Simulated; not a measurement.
# Pb6Ti10, a composed functional: a self-consistent calculation at fixed positions

Program: an electronic-structure code (development build), plane waves with its own PAW datasets. The cell is a known structure type with other elements put in, at an estimated volume. It was generated, and needn't be a real material.

## Input

Lengths are in Å, energies in eV and positions fractional. Keys for the starting density, mixing and convergence are left out.

```yaml
crystal:
  lattice:
    - [8.35703, 0.0, 0.0]
    - [-4.178515, 7.237402, 0.0]
    - [0.0, 0.0, 5.662721]
  atoms:
    - { symbol: Pb, position: [0.6, 0.0, 0.25] }
    - { symbol: Pb, position: [0.6, 0.6, 0.75] }
    - { symbol: Pb, position: [0.0, 0.6, 0.25] }
    - { symbol: Pb, position: [0.4, 0.0, 0.75] }
    - { symbol: Pb, position: [0.4, 0.4, 0.25] }
    - { symbol: Pb, position: [0.0, 0.4, 0.75] }
    - { symbol: Ti, position: [0.3333, 0.6667, 0.0] }
    - { symbol: Ti, position: [0.6666, 0.3333, 0.5] }
    - { symbol: Ti, position: [0.6667, 0.3333, 0.0] }
    - { symbol: Ti, position: [0.3334, 0.6667, 0.5] }
    - { symbol: Ti, position: [0.23, 0.0, 0.25] }
    - { symbol: Ti, position: [0.23, 0.23, 0.75] }
    - { symbol: Ti, position: [0.0, 0.23, 0.25] }
    - { symbol: Ti, position: [0.77, 0.0, 0.75] }
    - { symbol: Ti, position: [0.77, 0.77, 0.25] }
    - { symbol: Ti, position: [0.0, 0.77, 0.75] }
kpoints:
  mp_grid: { grid: [3, 3, 3], shift: [0.0, 0.0, 0.0] }
magnetization:
  spin_polarized: false
scf:
  occupations: { method: gaussian, width: 0.0234 }
  lower_state_search: "off"
hamiltonian:
  pseudopotentials: { kind: paw }
  xc:
    exchange: { pbe: { weight: 1.0, kappa: 0.66, mu: 0.1222 } }
    correlation: pbe
basis:
  ecutwfc: 420
```

## Result

- Free energy: -95096.5565 eV per cell, -5943.5348 eV per atom (its zero depends on the PAW datasets)
- Energy extrapolated to zero smearing: -95096.5532 eV per cell
- Valence electrons: 204
- k-points at the start of the run: 10
- Spin: not polarised

Electrons near each atom are the smooth valence density's integral over a sphere (radii in Å: Pb 1.40, Ti 1.40). The spheres may overlap, only waves up to 11 Å⁻¹ are summed, and the values aren't ionic charges.

| Atom | Electrons |
|---|---|
| Pb 1 | 12.28 |
| Pb 2 | 12.28 |
| Pb 3 | 12.28 |
| Pb 4 | 12.28 |
| Pb 5 | 12.28 |
| Pb 6 | 12.28 |
| Ti 7 | 10.83 |
| Ti 8 | 10.83 |
| Ti 9 | 10.83 |
| Ti 10 | 10.83 |
| Ti 11 | 10.55 |
| Ti 12 | 10.55 |
| Ti 13 | 10.55 |
| Ti 14 | 10.55 |
| Ti 15 | 10.55 |
| Ti 16 | 10.55 |

Long-wave Fourier components of the smooth valence density, as its integral over the cell times exp(-iG·r), in electrons:

| h k l | d, Å | Re | Im |
|---|---|---|---|
| 0 1 0 | 7.237 | -9.89 | 0.00 |
| 1 0 0 | 7.237 | -9.91 | 0.00 |
| 1 -1 0 | 7.237 | -9.91 | 0.00 |
| 1 1 0 | 4.178 | -2.48 | 0.00 |
| 1 -2 0 | 4.178 | -2.48 | 0.00 |
| 2 -1 0 | 4.178 | -2.48 | 0.00 |
| 0 2 0 | 3.619 | -3.46 | 0.00 |
| 2 0 0 | 3.619 | -3.44 | 0.00 |
| 2 -2 0 | 3.619 | -3.44 | 0.00 |
| 1 1 1 | 3.362 | 8.36 | 0.00 |
| 1 1 -1 | 3.362 | -8.36 | 0.00 |
| 1 -2 1 | 3.362 | 8.36 | 0.00 |
| 1 -2 -1 | 3.362 | -8.36 | 0.00 |
| 2 -1 1 | 3.362 | -8.36 | 0.00 |

This state isn't known to be the ground state.
